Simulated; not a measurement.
# InLa, r2SCAN: a self-consistent calculation at fixed positions

Program: an electronic-structure code (development build), plane waves with its own PAW datasets. The cell is a known structure type with other elements put in, then strained and with its atoms displaced. It was generated, and needn't be a real material.

## Input

Lengths are in Å, energies in eV and positions fractional. Keys for the starting density, mixing and convergence are left out.

```yaml
crystal:
  lattice:
    - [3.832347, 0.092517, 0.002497]
    - [0.092517, 3.853627, -0.027573]
    - [0.002497, -0.027573, 4.000753]
  atoms:
    - { symbol: In, position: [0.970834, 0.995328, 0.949798] }
    - { symbol: La, position: [0.601867, 0.51254, 0.433094] }
kpoints:
  mp_grid: { grid: [5, 5, 5], shift: [0.5, 0.5, 0.0] }
magnetization:
  spin_polarized: false
scf:
  occupations: { method: fermi_dirac }
  lower_state_search: "off"
hamiltonian:
  pseudopotentials: { kind: paw }
  xc: r2scan
basis:
  ecutwfc: 500
```

## Result

- Free energy: -11877.3561 eV per cell, -5938.6781 eV per atom (its zero depends on the PAW datasets)
- Energy extrapolated to zero smearing: -11877.3396 eV per cell
- Valence electrons: 24
- k-points at the start of the run: 63
- Spin: not polarised

Electrons near each atom are the smooth valence density's integral over a sphere (radii in Å: In 1.40, La 1.40). The spheres may overlap, only waves up to 11 Å⁻¹ are summed, and the values aren't ionic charges.

| Atom | Electrons |
|---|---|
| In 1 | 11.59 |
| La 2 | 8.26 |

Long-wave Fourier components of the smooth valence density, as its integral over the cell times exp(-iG·r), in electrons:

| h k l | d, Å | Re | Im |
|---|---|---|---|
| 0 0 1 | 4.000 | 3.52 | 0.48 |
| 0 1 0 | 3.850 | 3.55 | 0.72 |
| 1 0 0 | 3.829 | 4.52 | 5.08 |
| 0 1 -1 | 2.794 | 9.75 | -3.63 |
| 1 1 0 | 2.783 | 9.47 | -0.75 |
| 1 0 1 | 2.769 | 9.45 | 2.61 |
| 1 0 -1 | 2.764 | 8.57 | -3.86 |
| 0 1 1 | 2.755 | 9.67 | 3.44 |
| 1 -1 0 | 2.652 | 9.24 | -0.62 |
| 1 1 -1 | 2.294 | 4.60 | 1.52 |
| 1 1 1 | 2.275 | 2.64 | 3.45 |
| 1 -1 1 | 2.221 | 2.73 | 2.72 |
| 1 -1 -1 | 2.199 | 4.10 | 0.84 |
| 0 0 2 | 2.000 | 4.78 | 3.87 |

This state isn't known to be the ground state.
